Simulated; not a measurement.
# V2Zr2Ga2, r2SCAN: a self-consistent calculation at fixed positions

Program: an electronic-structure code (development build), plane waves with its own PAW datasets. The cell is a known structure type with other elements put in, at an estimated volume. It was generated, and needn't be a real material.

## Input

Lengths are in Å, energies in eV and positions fractional. Keys for the starting density, mixing and convergence are left out.

```yaml
crystal:
  lattice:
    - [3.770925, 0.0, 0.0]
    - [0.0, 3.770925, 0.0]
    - [0.0, 0.0, 7.360193]
  atoms:
    - { symbol: V, position: [0.0, 0.0, 0.0] }
    - { symbol: V, position: [0.5, 0.5, 0.0] }
    - { symbol: Zr, position: [0.5, 0.0, 0.64] }
    - { symbol: Zr, position: [0.0, 0.5, 0.36] }
    - { symbol: Ga, position: [0.5, 0.0, 0.255] }
    - { symbol: Ga, position: [0.0, 0.5, 0.745] }
kpoints:
  mp_grid: { grid: [5, 5, 3], shift: [0.0, 0.0, 0.5] }
magnetization:
  spin_polarized: false
scf:
  occupations: { method: gaussian, width: 0.1036 }
  lower_state_search: "off"
hamiltonian:
  pseudopotentials: { kind: paw }
  xc: r2scan
basis:
  ecutwfc: 500
```

## Result

- Free energy: -21807.3964 eV per cell, -3634.5661 eV per atom (its zero depends on the PAW datasets)
- Energy extrapolated to zero smearing: -21807.3816 eV per cell
- Valence electrons: 76
- k-points at the start of the run: 12
- Spin: not polarised

Electrons near each atom are the smooth valence density's integral over a sphere (radii in Å: V 1.40, Zr 1.40, Ga 1.40). The spheres may overlap, only waves up to 11 Å⁻¹ are summed, and the values aren't ionic charges.

| Atom | Electrons |
|---|---|
| V 1 | 12.18 |
| V 2 | 12.18 |
| Zr 3 | 9.97 |
| Zr 4 | 9.97 |
| Ga 5 | 12.55 |
| Ga 6 | 12.55 |

Long-wave Fourier components of the smooth valence density, as its integral over the cell times exp(-iG·r), in electrons:

| h k l | d, Å | Re | Im |
|---|---|---|---|
| 0 0 1 | 7.360 | 9.75 | 0.00 |
| 0 0 2 | 3.680 | -3.86 | 0.00 |
| 0 1 1 | 3.356 | 0.00 | -9.11 |
| 0 1 -1 | 3.356 | 0.00 | 9.11 |
| 1 0 1 | 3.356 | 0.00 | 9.11 |
| 1 0 -1 | 3.356 | 0.00 | -9.11 |
| 1 1 0 | 2.666 | -12.0 | 0.00 |
| 1 -1 0 | 2.666 | -12.0 | 0.00 |
| 0 1 2 | 2.634 | 0.00 | -8.57 |
| 0 1 -2 | 2.634 | 0.00 | 8.57 |
| 1 0 2 | 2.634 | 0.00 | 8.57 |
| 1 0 -2 | 2.634 | 0.00 | -8.57 |
| 1 1 1 | 2.507 | 20.6 | 0.00 |
| 1 1 -1 | 2.507 | 20.6 | 0.00 |

This state isn't known to be the ground state.
